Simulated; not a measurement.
# IrRb2F6, a composed functional: a self-consistent calculation at fixed positions

Program: an electronic-structure code (development build), plane waves with its own PAW datasets. The cell is strained, with displaced atoms. It was generated, and needn't be a real material.

## Input

Lengths are in Å, energies in eV and positions fractional. Keys for the starting density, mixing and convergence are left out.

```yaml
crystal:
  lattice:
    - [3.002408, 5.182651, -0.006215]
    - [-2.979542, 5.169449, -0.008556]
    - [0.00188, -0.006846, 4.782039]
  atoms:
    - { symbol: Ir, position: [0.004457, 0.994735, 0.506903] }
    - { symbol: Rb, position: [0.672721, 0.665354, 0.198306] }
    - { symbol: Rb, position: [0.332737, 0.345686, 0.801603] }
    - { symbol: F, position: [0.148472, 0.153902, 0.277306] }
    - { symbol: F, position: [0.688613, 0.160011, 0.283367] }
    - { symbol: F, position: [0.158705, 0.692247, 0.275223] }
    - { symbol: F, position: [0.306135, 0.844432, 0.727391] }
    - { symbol: F, position: [0.848584, 0.837263, 0.723441] }
    - { symbol: F, position: [0.841455, 0.317047, 0.719013] }
kpoints:
  mp_grid: { grid: [4, 4, 4], shift: [0.0, 0.0, 0.0] }
magnetization:
  spin_polarized: false
scf:
  occupations: { method: tetrahedron }
  lower_state_search: "off"
hamiltonian:
  pseudopotentials: { kind: paw }
  xc: { exchange: r2scan, correlation: pbe }
basis:
  ecutwfc: 500
```

## Result

- Free energy: -23364.8885 eV per cell, -2596.0987 eV per atom (its zero depends on the PAW datasets)
- Valence electrons: 77
- k-points at the start of the run: 36
- Spin: not polarised

Electrons near each atom are the smooth valence density's integral over a sphere (radii in Å: Ir 1.40, Rb 1.40, F 0.96). The spheres may overlap, only waves up to 11 Å⁻¹ are summed, and the values aren't ionic charges.

| Atom | Electrons |
|---|---|
| Ir 1 | 16.68 |
| Rb 2 | 7.46 |
| Rb 3 | 7.46 |
| F 4 | 6.77 |
| F 5 | 6.76 |
| F 6 | 6.78 |
| F 7 | 6.79 |
| F 8 | 6.77 |
| F 9 | 6.76 |

Long-wave Fourier components of the smooth valence density, as its integral over the cell times exp(-iG·r), in electrons:

| h k l | d, Å | Re | Im |
|---|---|---|---|
| 1 0 0 | 5.189 | 17.3 | -0.25 |
| 1 1 0 | 5.176 | 17.7 | 0.03 |
| 0 1 0 | 5.170 | 15.8 | 0.92 |
| 0 0 1 | 4.782 | -15.8 | 0.60 |
| 1 0 -1 | 3.518 | -14.0 | -0.59 |
| 1 1 -1 | 3.518 | -14.1 | -0.31 |
| 1 0 1 | 3.515 | -14.1 | 0.22 |
| 0 1 -1 | 3.514 | -13.3 | 0.41 |
| 1 1 1 | 3.507 | -14.3 | 0.21 |
| 0 1 1 | 3.507 | -14.9 | 0.00 |
| 2 1 0 | 2.995 | 7.73 | -1.82 |
| 1 -1 0 | 2.991 | 7.37 | -1.29 |
| 1 2 0 | 2.983 | 7.41 | -0.53 |
| 2 0 0 | 2.595 | -9.94 | -0.65 |

This state isn't known to be the ground state.
